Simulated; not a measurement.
# Pd2Te4, PBE: a self-consistent calculation at fixed positions

Program: an electronic-structure code (development build), plane waves with its own PAW datasets. The cell is strained, with displaced atoms. It was generated, and needn't be a real material.

## Input

Lengths are in Å, energies in eV and positions fractional. Keys for the starting density, mixing and convergence are left out.

```yaml
crystal:
  lattice:
    - [6.031754, 3.398661, 0.025184]
    - [-2.027037, 3.427156, -0.007668]
    - [0.020871, 0.0008, 5.097005]
  atoms:
    - { symbol: Pd, position: [0.006297, 0.000647, 0.975664] }
    - { symbol: Pd, position: [0.493986, 0.464868, 0.042195] }
    - { symbol: Te, position: [0.165096, 0.508356, 0.252679] }
    - { symbol: Te, position: [0.673559, 0.0207, 0.278127] }
    - { symbol: Te, position: [0.34079, 0.018671, 0.736911] }
    - { symbol: Te, position: [0.834258, 0.51127, 0.750992] }
kpoints:
  mp_grid: { grid: [3, 5, 4], shift: [0.5, 0.5, 0.0] }
magnetization:
  spin_polarized: false
scf:
  occupations: { method: methfessel_paxton, width: 0.1811 }
  lower_state_search: "off"
hamiltonian:
  pseudopotentials: { kind: paw }
  xc: pbe
basis:
  ecutwfc: 420
```

## Result

- Free energy: -41866.6877 eV per cell, -6977.7813 eV per atom (its zero depends on the PAW datasets)
- Energy extrapolated to zero smearing: -41866.6890 eV per cell
- Valence electrons: 100
- k-points at the start of the run: 31
- Spin: not polarised

Electrons near each atom are the smooth valence density's integral over a sphere (radii in Å: Pd 1.40, Te 1.40). The spheres may overlap, only waves up to 11 Å⁻¹ are summed, and the values aren't ionic charges.

| Atom | Electrons |
|---|---|
| Pd 1 | 17.58 |
| Pd 2 | 17.57 |
| Te 3 | 14.15 |
| Te 4 | 14.12 |
| Te 5 | 14.10 |
| Te 6 | 14.14 |

Long-wave Fourier components of the smooth valence density, as its integral over the cell times exp(-iG·r), in electrons:

| h k l | d, Å | Re | Im |
|---|---|---|---|
| 1 0 0 | 6.922 | 0.16 | -0.61 |
| 0 0 1 | 5.097 | 26.4 | -1.51 |
| 1 0 1 | 4.118 | 1.52 | 2.98 |
| 1 0 -1 | 4.090 | 1.92 | -6.68 |
| 0 1 0 | 3.981 | 0.21 | -4.51 |
| 1 -1 0 | 3.482 | 4.54 | -4.30 |
| 2 0 0 | 3.461 | 5.14 | 0.85 |
| 1 1 0 | 3.420 | 4.32 | 5.06 |
| 0 1 -1 | 3.143 | -0.82 | -7.35 |
| 0 1 1 | 3.132 | -2.78 | 2.76 |
| 1 -1 1 | 2.885 | 53.6 | -2.26 |
| 2 0 1 | 2.873 | -7.64 | 0.80 |
| 1 -1 -1 | 2.866 | -7.36 | -4.15 |
| 2 0 -1 | 2.854 | 53.6 | 0.71 |

This state isn't known to be the ground state.
